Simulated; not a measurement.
# Ru2Sc, PBE: a self-consistent calculation at fixed positions

Program: an electronic-structure code (development build), plane waves with its own PAW datasets. The cell is a known structure type with other elements put in, at an estimated volume. It was generated, and needn't be a real material.

## Input

Lengths are in Å, energies in eV and positions fractional. Keys for the starting density, mixing and convergence are left out.

```yaml
crystal:
  lattice:
    - [0.0, 3.139616, 0.0]
    - [3.139616, 0.0, 0.0]
    - [1.569808, 1.569808, -5.517356]
  atoms:
    - { symbol: Ru, position: [0.34, 0.34, 0.32] }
    - { symbol: Ru, position: [0.66, 0.66, 0.68] }
    - { symbol: Sc, position: [0.0, 0.0, 0.0] }
kpoints:
  mp_grid: { grid: [6, 6, 3], shift: [0.0, 0.0, 0.5] }
magnetization:
  spin_polarized: false
scf:
  occupations: { method: fermi_dirac }
  lower_state_search: "off"
hamiltonian:
  pseudopotentials: { kind: paw }
  xc: pbe
basis:
  ecutwfc: 420
```

## Result

- Free energy: -13892.7083 eV per cell, -4630.9028 eV per atom (its zero depends on the PAW datasets)
- Energy extrapolated to zero smearing: -13892.6251 eV per cell
- Valence electrons: 43
- k-points at the start of the run: 34
- Spin: not polarised

Electrons near each atom are the smooth valence density's integral over a sphere (radii in Å: Ru 1.40, Sc 1.40). The spheres may overlap, only waves up to 11 Å⁻¹ are summed, and the values aren't ionic charges.

| Atom | Electrons |
|---|---|
| Ru 1 | 14.85 |
| Ru 2 | 14.85 |
| Sc 3 | 9.73 |

Long-wave Fourier components of the smooth valence density, as its integral over the cell times exp(-iG·r), in electrons:

| h k l | d, Å | Re | Im |
|---|---|---|---|
| 0 0 1 | 5.517 | -2.53 | 0.00 |
| 0 1 0 | 3.020 | -4.03 | 0.00 |
| 0 1 1 | 3.020 | -4.03 | 0.00 |
| 1 0 0 | 3.020 | -4.03 | 0.00 |
| 1 0 1 | 3.020 | -4.03 | 0.00 |
| 0 0 2 | 2.759 | -5.53 | 0.00 |
| 0 1 2 | 2.388 | 19.9 | 0.00 |
| 0 1 -1 | 2.388 | 19.9 | 0.00 |
| 1 0 2 | 2.388 | 19.9 | 0.00 |
| 1 0 -1 | 2.388 | 19.9 | 0.00 |
| 1 1 1 | 2.220 | 18.2 | 0.00 |
| 1 -1 0 | 2.220 | 18.2 | 0.00 |
| 1 1 0 | 2.060 | -0.88 | 0.00 |
| 1 1 2 | 2.060 | -0.88 | 0.00 |

This state isn't known to be the ground state.
